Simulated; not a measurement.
# Cd2Sn2Ti2, PBE: a self-consistent calculation at fixed positions

Program: an electronic-structure code (development build), plane waves with its own PAW datasets. The cell is disordered. It was generated, and needn't be a real material.

## Input

Lengths are in Å, energies in eV and positions fractional. Keys for the starting density, mixing and convergence are left out.

```yaml
crystal:
  lattice:
    - [5.188372, -1.687764, -0.761662]
    - [-1.046678, 5.16144, -0.402487]
    - [0.311198, -0.701009, 7.173525]
  atoms:
    - { symbol: Cd, position: [0.492196, 0.60665, 0.469306] }
    - { symbol: Cd, position: [0.099179, 0.494377, 0.807377] }
    - { symbol: Sn, position: [0.819006, 0.220905, 0.394206] }
    - { symbol: Sn, position: [0.657831, 0.032651, 0.965896] }
    - { symbol: Ti, position: [0.240744, 0.017289, 0.610359] }
    - { symbol: Ti, position: [0.902786, 0.706847, 0.16992] }
kpoints:
  mp_grid: { grid: [4, 4, 3], shift: [0.5, 0.5, 0.0] }
magnetization:
  spin_polarized: false
scf:
  occupations: { method: cold, width: 0.0755 }
  lower_state_search: "off"
hamiltonian:
  pseudopotentials: { kind: paw }
  xc: pbe
basis:
  ecutwfc: 420
```

## Result

- Free energy: -33553.2652 eV per cell, -5592.2109 eV per atom (its zero depends on the PAW datasets)
- Energy extrapolated to zero smearing: -33553.2662 eV per cell
- Valence electrons: 92
- k-points at the start of the run: 24
- Spin: not polarised

Electrons near each atom are the smooth valence density's integral over a sphere (radii in Å: Cd 1.40, Sn 1.40, Ti 1.40). The spheres may overlap, only waves up to 11 Å⁻¹ are summed, and the values aren't ionic charges.

| Atom | Electrons |
|---|---|
| Cd 1 | 18.65 |
| Cd 2 | 18.73 |
| Sn 3 | 12.16 |
| Sn 4 | 12.17 |
| Ti 5 | 10.41 |
| Ti 6 | 10.43 |

Long-wave Fourier components of the smooth valence density, as its integral over the cell times exp(-iG·r), in electrons:

| h k l | d, Å | Re | Im |
|---|---|---|---|
| 0 0 1 | 6.987 | -12.3 | 6.10 |
| 1 0 0 | 4.771 | 3.81 | 4.49 |
| 1 -1 0 | 4.616 | -12.4 | 17.0 |
| 0 1 0 | 4.510 | -10.3 | 4.90 |
| 1 0 -1 | 4.309 | -8.38 | 2.71 |
| 0 1 -1 | 4.288 | 2.27 | 4.69 |
| 1 -1 1 | 3.993 | -22.9 | -13.7 |
| 1 -1 -1 | 3.724 | -9.17 | 9.99 |
| 1 0 1 | 3.652 | 34.9 | 12.4 |
| 0 0 2 | 3.493 | 10.4 | 13.5 |
| 0 1 1 | 3.432 | 10.6 | -3.31 |
| 0 1 -2 | 3.153 | -0.30 | 14.6 |
| 1 0 -2 | 3.090 | -19.2 | 11.6 |
| 1 -1 2 | 2.893 | -18.1 | -4.40 |

This state isn't known to be the ground state.
